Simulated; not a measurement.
# Fe4Sb4S4, RPBE: a self-consistent calculation at fixed positions

Program: an electronic-structure code (development build), plane waves with its own PAW datasets. The cell is a slab in vacuum. It was generated, and needn't be a real material.

## Input

Lengths are in Å, energies in eV and positions fractional. Keys for the starting density, mixing and convergence are left out.

```yaml
crystal:
  lattice:
    - [5.887121, 0.0, 0.0]
    - [2.060928, 5.454867, 0.0]
    - [0.0, 0.0, 13.307743]
  atoms:
    - { symbol: Fe, position: [0.314556, 0.66076, 0.271148], spin: 4.0 }
    - { symbol: Fe, position: [0.263655, 0.284428, 0.043362], spin: -4.0 }
    - { symbol: Fe, position: [0.690045, 0.240932, 0.267818], spin: 4.0 }
    - { symbol: Fe, position: [0.811531, 0.711356, 0.016794], spin: -4.0 }
    - { symbol: Sb, position: [0.180058, 0.073522, 0.31649] }
    - { symbol: Sb, position: [0.372569, 0.831162, 0.084636] }
    - { symbol: Sb, position: [0.884172, 0.816553, 0.201547] }
    - { symbol: Sb, position: [0.676796, 0.083411, 0.408978] }
    - { symbol: S, position: [0.712581, 0.585208, 0.329091] }
    - { symbol: S, position: [0.86735, 0.318409, 0.100201] }
    - { symbol: S, position: [0.377485, 0.32683, 0.185643] }
    - { symbol: S, position: [0.240104, 0.553035, 0.409845] }
kpoints:
  mp_grid: { grid: [3, 4, 1], shift: [0.5, 0.0, 0.0] }
magnetization:
  spin_polarized: true
scf:
  occupations: { method: cold, width: 0.027 }
hamiltonian:
  pseudopotentials: { kind: paw }
  xc: rpbe
basis:
  ecutwfc: 420
```

## Result

- Free energy: -47530.5763 eV per cell, -3960.8814 eV per atom (its zero depends on the PAW datasets)
- Energy extrapolated to zero smearing: -47530.5767 eV per cell
- Valence electrons: 148
- k-points at the start of the run: 7
- Spin: collinear
- Total spin moment of the cell: about -4.0 μB

Electrons near each atom are the smooth valence density's integral over a sphere (radii in Å: Fe 1.40, Sb 1.40, S 1.32). The spheres may overlap, only waves up to 11 Å⁻¹ are summed, and the values aren't ionic charges. The spin moments are the program's own, from other spheres that don't overlap.

| Atom | Electrons | Spin moment, μB |
|---|---|---|
| Fe 1 | 16.61 | 1.15 |
| Fe 2 | 15.65 | -2.30 |
| Fe 3 | 16.83 | 0.26 |
| Fe 4 | 15.19 | -2.91 |
| Sb 5 | 13.11 | 0.00 |
| Sb 6 | 13.11 | 0.06 |
| Sb 7 | 13.22 | -0.01 |
| Sb 8 | 13.29 | 0.00 |
| S 9 | 5.40 | 0.02 |
| S 10 | 5.25 | -0.09 |
| S 11 | 5.86 | 0.00 |
| S 12 | 5.32 | 0.17 |

Long-wave Fourier components of the smooth valence density, as the integral over the cell of the density times exp(-iG·r), in electrons:

| h k l | d, Å | Re | Im |
|---|---|---|---|
| 0 0 1 | 13.308 | 24.8 | -96.1 |
| 0 0 2 | 6.654 | -12.0 | -0.73 |
| 1 0 0 | 5.507 | -7.40 | -1.58 |
| 0 1 0 | 5.455 | 7.08 | 3.73 |
| 1 0 1 | 5.089 | 2.22 | -0.65 |
| 1 0 -1 | 5.089 | 7.20 | -13.1 |
| 0 1 1 | 5.047 | -8.73 | 5.97 |
| 0 1 -1 | 5.047 | -8.80 | 19.4 |
| 1 1 0 | 4.820 | 0.28 | 14.1 |
| 1 1 1 | 4.532 | -17.2 | -28.1 |
| 1 1 -1 | 4.532 | -36.8 | 9.00 |
| 0 0 3 | 4.436 | 34.4 | -7.34 |
| 1 0 2 | 4.242 | -5.60 | -2.64 |
| 1 0 -2 | 4.242 | 8.32 | 3.32 |

This state isn't known to be the ground state.
